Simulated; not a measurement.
# Re2O2Br2, r2SCAN: a self-consistent calculation at fixed positions

Program: an electronic-structure code (development build), plane waves with its own PAW datasets. The cell is a known structure type with other elements put in, then strained and with its atoms displaced. It was generated, and needn't be a real material.

## Input

Lengths are in Å, energies in eV and positions fractional. Keys for the starting density, mixing and convergence are left out.

```yaml
crystal:
  lattice:
    - [3.858765, 0.004551, 0.001981]
    - [0.004539, 3.833127, 0.01375]
    - [0.004198, 0.029215, 8.144043]
  atoms:
    - { symbol: Re, position: [0.955967, 0.515524, 0.06634] }
    - { symbol: Re, position: [0.499775, 0.035556, 0.943107] }
    - { symbol: O, position: [0.977787, 0.057355, 0.941815] }
    - { symbol: O, position: [0.459002, 0.465859, 0.058027] }
    - { symbol: Br, position: [0.992116, 0.984961, 0.328191] }
    - { symbol: Br, position: [0.51879, 0.480292, 0.696394] }
kpoints:
  mp_grid: { grid: [5, 5, 3], shift: [0.5, 0.0, 0.0] }
magnetization:
  spin_polarized: false
scf:
  occupations: { method: fermi_dirac }
  lower_state_search: "off"
hamiltonian:
  pseudopotentials: { kind: paw }
  xc: r2scan
basis:
  ecutwfc: 500
```

## Result

- Free energy: -28479.5126 eV per cell, -4746.5854 eV per atom (its zero depends on the PAW datasets)
- Energy extrapolated to zero smearing: -28479.4573 eV per cell
- Valence electrons: 56
- k-points at the start of the run: 38
- Spin: not polarised

Electrons near each atom are the smooth valence density's integral over a sphere (radii in Å: Re 1.40, O 0.95, Br 1.40). The spheres may overlap, only waves up to 11 Å⁻¹ are summed, and the values aren't ionic charges.

| Atom | Electrons |
|---|---|
| Re 1 | 13.95 |
| Re 2 | 14.20 |
| O 3 | 5.91 |
| O 4 | 5.95 |
| Br 5 | 6.00 |
| Br 6 | 6.06 |

Long-wave Fourier components of the smooth valence density, as its integral over the cell times exp(-iG·r), in electrons:

| h k l | d, Å | Re | Im |
|---|---|---|---|
| 0 0 1 | 8.144 | 30.8 | -0.37 |
| 0 0 2 | 4.072 | 16.5 | 0.06 |
| 1 0 0 | 3.859 | -0.24 | 2.91 |
| 0 1 0 | 3.833 | -0.43 | -4.18 |
| 1 0 1 | 3.489 | -0.81 | -8.40 |
| 1 0 -1 | 3.486 | -1.08 | 11.7 |
| 0 1 1 | 3.478 | 1.37 | 0.00 |
| 0 1 -1 | 3.459 | -2.75 | -7.23 |
| 1 0 2 | 2.802 | 0.27 | -0.60 |
| 0 1 2 | 2.801 | 2.55 | 16.8 |
| 1 0 -2 | 2.800 | -0.73 | 2.20 |
| 0 1 -2 | 2.781 | -0.74 | -21.6 |
| 1 1 0 | 2.723 | -2.25 | 1.71 |
| 1 -1 0 | 2.716 | -1.80 | -2.87 |

This state isn't known to be the ground state.
